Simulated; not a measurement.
# S4GaInCd, PBE: a self-consistent calculation at fixed positions

Program: an electronic-structure code (development build), plane waves with its own PAW datasets. The cell is strained, with displaced atoms. It was generated, and needn't be a real material.

## Input

Lengths are in Å, energies in eV and positions fractional. Keys for the starting density, mixing and convergence are left out.

```yaml
crystal:
  lattice:
    - [3.924455, 0.015799, 0.028255]
    - [-1.948545, 3.385265, 0.019947]
    - [0.091839, 0.127887, 12.782869]
  atoms:
    - { symbol: S, position: [0.0304, 0.040174, 0.341293] }
    - { symbol: S, position: [0.352922, 0.644759, 0.099387] }
    - { symbol: Ga, position: [0.348508, 0.619424, 0.28787] }
    - { symbol: In, position: [0.277638, 0.597979, 0.806675] }
    - { symbol: Cd, position: [0.985825, 0.947538, 0.545168] }
    - { symbol: S, position: [0.600339, 0.214183, 0.917152] }
    - { symbol: S, position: [0.420129, 0.74091, 0.61475] }
kpoints:
  mp_grid: { grid: [5, 5, 2], shift: [0.5, 0.0, 0.0] }
magnetization:
  spin_polarized: false
scf:
  occupations: { method: fermi_dirac }
  lower_state_search: "off"
hamiltonian:
  pseudopotentials: { kind: paw }
  xc: pbe
basis:
  ecutwfc: 420
```

## Result

- Free energy: -21243.5960 eV per cell, -3034.7994 eV per atom (its zero depends on the PAW datasets)
- Energy extrapolated to zero smearing: -21243.5470 eV per cell
- Valence electrons: 70
- k-points at the start of the run: 26
- Spin: not polarised

Electrons near each atom are the smooth valence density's integral over a sphere (radii in Å: S 1.32, Ga 1.40, In 1.40, Cd 1.40). The spheres may overlap, only waves up to 11 Å⁻¹ are summed, and the values aren't ionic charges.

| Atom | Electrons |
|---|---|
| S 1 | 5.50 |
| S 2 | 4.99 |
| Ga 3 | 12.20 |
| In 4 | 11.40 |
| Cd 5 | 19.03 |
| S 6 | 5.10 |
| S 7 | 5.66 |

Long-wave Fourier components of the smooth valence density, as its integral over the cell times exp(-iG·r), in electrons:

| h k l | d, Å | Re | Im |
|---|---|---|---|
| 0 0 1 | 12.780 | -15.0 | 3.29 |
| 0 0 2 | 6.390 | -0.92 | 1.94 |
| 0 0 3 | 4.260 | -7.25 | 18.2 |
| 1 0 0 | 3.409 | 3.33 | -17.5 |
| 0 1 0 | 3.393 | 1.64 | 17.7 |
| 1 -1 0 | 3.385 | 7.86 | 17.6 |
| 1 0 1 | 3.312 | -18.1 | 2.37 |
| 0 1 1 | 3.295 | -15.2 | -3.74 |
| 1 0 -1 | 3.275 | -13.6 | -4.57 |
| 1 -1 1 | 3.274 | -13.1 | -0.29 |
| 1 -1 -1 | 3.271 | -21.5 | 4.24 |
| 0 1 -1 | 3.263 | -16.7 | -9.87 |
| 0 0 4 | 3.195 | 3.67 | -30.3 |
| 1 0 2 | 3.036 | 19.0 | 7.34 |

This state isn't known to be the ground state.
